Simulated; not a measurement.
# Rh2MnSn, BLYP with spin-orbit coupling: a self-consistent calculation at fixed positions

Program: an electronic-structure code (development build), plane waves with its own PAW datasets. The cell matches entry 1522970 of the Crystallography Open Database, at 1.041 times its volume per atom.

## Input

Lengths are in Å, energies in eV and positions fractional. Keys for the starting density, mixing and convergence are left out.

```yaml
crystal:
  lattice:
    - [0.0, 3.167705, 3.167705]
    - [3.167705, 0.0, 3.167705]
    - [3.167705, 3.167705, 0.0]
  atoms:
    - { symbol: Rh, position: [0.25, 0.25, 0.25] }
    - { symbol: Rh, position: [0.75, 0.75, 0.75] }
    - { symbol: Mn, position: [0.0, 0.0, 0.0] }
    - { symbol: Sn, position: [0.5, 0.5, 0.5] }
kpoints:
  mp_grid: { grid: [5, 5, 5], shift: [0.0, 0.0, 0.0] }
magnetization:
  noncollinear: true
  spin_orbit: true
scf:
  occupations: { method: fermi_dirac }
hamiltonian:
  pseudopotentials: { kind: paw_fr }
  xc: blyp
basis:
  ecutwfc: 420
```

## Result

- Free energy: -22786.3876 eV per cell, -5696.5969 eV per atom (its zero depends on the PAW datasets)
- Energy extrapolated to zero smearing: -22786.1948 eV per cell
- Valence electrons: 63
- k-points at the start of the run: 10
- Spin: spinor wavefunctions, with every site's spin moment under 0.01 μB

Electrons near each atom are the smooth valence density's integral over a sphere (radii in Å: Rh 1.40, Mn 1.40, Sn 1.40). The spheres may overlap, only waves up to 11 Å⁻¹ are summed, and the values aren't ionic charges.

| Atom | Electrons |
|---|---|
| Rh 1 | 16.30 |
| Rh 2 | 16.30 |
| Mn 3 | 14.38 |
| Sn 4 | 12.47 |

Long-wave Fourier components of the smooth valence density, as its integral over the cell times exp(-iG·r), in electrons:

| h k l | d, Å | Re | Im |
|---|---|---|---|
| 0 0 1 | 3.658 | 2.12 | 0.00 |
| 0 1 0 | 3.658 | 2.12 | 0.00 |
| 1 0 0 | 3.658 | 2.12 | 0.00 |
| 1 1 1 | 3.658 | 2.12 | 0.00 |
| 0 1 1 | 3.168 | -3.16 | 0.00 |
| 1 0 1 | 3.168 | -3.16 | 0.00 |
| 1 1 0 | 3.168 | -3.16 | 0.00 |
| 0 1 -1 | 2.240 | 30.1 | 0.00 |
| 1 0 -1 | 2.240 | 30.1 | 0.00 |
| 1 1 2 | 2.240 | 30.1 | 0.00 |
| 1 2 1 | 2.240 | 30.1 | 0.00 |
| 1 -1 0 | 2.240 | 30.1 | 0.00 |
| 2 1 1 | 2.240 | 30.1 | 0.00 |
| 0 1 2 | 1.910 | 2.26 | 0.00 |

A later search on this cell and these settings reached a lower state, so the state above isn't the ground state.
